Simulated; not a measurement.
# Ag2AsKO4, PBE: a self-consistent calculation at fixed positions

Program: an electronic-structure code (development build), plane waves with its own PAW datasets. The cell is strained, with displaced atoms. It was generated, and needn't be a real material.

## Input

Lengths are in Å, energies in eV and positions fractional. Keys for the starting density, mixing and convergence are left out.

```yaml
crystal:
  lattice:
    - [-2.958064, 2.959644, 3.542219]
    - [2.961737, -2.962928, 3.548018]
    - [2.95484, 2.959703, -3.544956]
  atoms:
    - { symbol: Ag, position: [0.266678, 0.74772, 0.495513] }
    - { symbol: Ag, position: [0.756409, 0.252405, 0.500477] }
    - { symbol: As, position: [0.996556, 0.990301, 0.005679] }
    - { symbol: K, position: [0.503086, 0.499614, 0.989756] }
    - { symbol: O, position: [0.028379, 0.694675, 0.993272] }
    - { symbol: O, position: [0.29589, 0.309051, 0.330179] }
    - { symbol: O, position: [0.685823, 0.027159, 0.99952] }
    - { symbol: O, position: [0.963484, 0.96446, 0.660984] }
kpoints:
  mp_grid: { grid: [4, 4, 4], shift: [0.5, 0.5, 0.0] }
magnetization:
  spin_polarized: false
scf:
  occupations: { method: fermi_dirac, width: 0.0522 }
  lower_state_search: "off"
hamiltonian:
  pseudopotentials: { kind: paw }
  xc: pbe
basis:
  ecutwfc: 420
```

## Result

- Free energy: -23842.6065 eV per cell, -2980.3258 eV per atom (its zero depends on the PAW datasets)
- Energy extrapolated to zero smearing: -23842.6065 eV per cell
- Valence electrons: 86
- k-points at the start of the run: 32
- Spin: not polarised

Electrons near each atom are the smooth valence density's integral over a sphere (radii in Å: Ag 1.40, As 1.40, K 1.40, O 0.95). The spheres may overlap, only waves up to 11 Å⁻¹ are summed, and the values aren't ionic charges.

| Atom | Electrons |
|---|---|
| Ag 1 | 17.94 |
| Ag 2 | 17.93 |
| As 3 | 16.59 |
| K 4 | 7.85 |
| O 5 | 5.80 |
| O 6 | 5.72 |
| O 7 | 5.70 |
| O 8 | 5.67 |

Long-wave Fourier components of the smooth valence density, as its integral over the cell times exp(-iG·r), in electrons:

| h k l | d, Å | Re | Im |
|---|---|---|---|
| 0 1 -1 | 4.546 | 12.4 | 1.36 |
| 0 1 0 | 4.545 | 11.6 | 1.02 |
| 1 0 0 | 4.542 | 11.2 | 0.53 |
| 1 0 -1 | 4.540 | 13.4 | 0.93 |
| 1 -1 0 | 4.187 | -7.26 | 1.93 |
| 0 0 1 | 4.182 | -7.24 | -0.28 |
| 1 1 -1 | 3.545 | -14.5 | 3.08 |
| 1 -1 1 | 2.960 | 31.1 | -2.50 |
| 1 -1 -1 | 2.958 | 30.1 | -2.68 |
| 0 2 -1 | 2.707 | 36.1 | -11.3 |
| 1 1 0 | 2.704 | 35.8 | 11.5 |
| 1 1 -2 | 2.704 | 36.1 | 10.7 |
| 2 0 -1 | 2.704 | 36.9 | -16.3 |
| 1 -2 1 | 2.482 | 0.74 | 7.92 |

This state isn't known to be the ground state.
